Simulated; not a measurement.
# Nd2Ni10, a composed functional: a self-consistent calculation at fixed positions

Program: an electronic-structure code (development build), plane waves with its own PAW datasets. The cell is disordered. It was generated, and needn't be a real material.

## Input

Lengths are in Å, energies in eV and positions fractional. Keys for the starting density, mixing and convergence are left out.

```yaml
crystal:
  lattice:
    - [5.854285, -0.232847, -0.526527]
    - [-0.065446, 6.015132, -0.29426]
    - [0.821898, 0.046685, 4.700837]
  atoms:
    - { symbol: Nd, position: [0.52206, 0.373272, 0.531173] }
    - { symbol: Nd, position: [0.201286, 0.059646, 0.89767] }
    - { symbol: Ni, position: [0.829722, 0.857574, 0.216564] }
    - { symbol: Ni, position: [0.825977, 0.705775, 0.640857] }
    - { symbol: Ni, position: [0.510003, 0.864826, 0.530883] }
    - { symbol: Ni, position: [0.017066, 0.145496, 0.421498] }
    - { symbol: Ni, position: [0.521564, 0.770573, 0.98172] }
    - { symbol: Ni, position: [0.924156, 0.46854, 0.249411] }
    - { symbol: Ni, position: [0.295187, 0.472861, 0.101194] }
    - { symbol: Ni, position: [0.183889, 0.790643, 0.324892] }
    - { symbol: Ni, position: [0.178935, 0.628861, 0.732647] }
    - { symbol: Ni, position: [0.900985, 0.360975, 0.797541] }
kpoints:
  mp_grid: { grid: [3, 3, 4], shift: [0.5, 0.5, 0.5] }
magnetization:
  spin_polarized: false
scf:
  occupations: { method: fermi_dirac }
  lower_state_search: "off"
hamiltonian:
  pseudopotentials: { kind: paw }
  xc: { exchange: pbe, correlation: lyp }
basis:
  ecutwfc: 420
```

## Result

- Free energy: -73044.4281 eV per cell, -6087.0357 eV per atom (its zero depends on the PAW datasets)
- Energy extrapolated to zero smearing: -73043.8131 eV per cell
- Valence electrons: 208
- k-points at the start of the run: 18
- Spin: not polarised

Electrons near each atom are the smooth valence density's integral over a sphere (radii in Å: Nd 1.40, Ni 1.38). The spheres may overlap, only waves up to 11 Å⁻¹ are summed, and the values aren't ionic charges.

| Atom | Electrons |
|---|---|
| Nd 1 | 11.82 |
| Nd 2 | 11.96 |
| Ni 3 | 18.05 |
| Ni 4 | 18.17 |
| Ni 5 | 18.03 |
| Ni 6 | 17.97 |
| Ni 7 | 18.02 |
| Ni 8 | 18.04 |
| Ni 9 | 18.12 |
| Ni 10 | 18.29 |
| Ni 11 | 18.23 |
| Ni 12 | 17.97 |

Long-wave Fourier components of the smooth valence density, as the integral over the cell of the density times exp(-iG·r), in electrons:

| h k l | d, Å | Re | Im |
|---|---|---|---|
| 0 1 0 | 6.012 | -18.9 | 42.0 |
| 1 0 0 | 5.857 | 28.9 | -7.08 |
| 0 0 1 | 4.753 | -13.8 | -6.49 |
| 1 -1 0 | 4.288 | -10.8 | 25.2 |
| 1 1 0 | 4.108 | -12.0 | -18.0 |
| 1 0 1 | 3.846 | -11.8 | -23.9 |
| 0 1 -1 | 3.797 | -17.0 | 8.12 |
| 0 1 1 | 3.664 | -12.3 | -12.7 |
| 1 0 -1 | 3.552 | -6.32 | -0.13 |
| 1 -1 1 | 3.329 | 6.83 | 1.73 |
| 1 1 1 | 3.158 | 9.00 | -6.09 |
| 1 1 -1 | 3.060 | -17.5 | 11.5 |
| 1 -1 -1 | 3.057 | -0.12 | 31.0 |
| 0 2 0 | 3.006 | -17.7 | 28.4 |

This state isn't known to be the ground state. Spin polarisation was switched off, and a magnetic state may lie much lower.
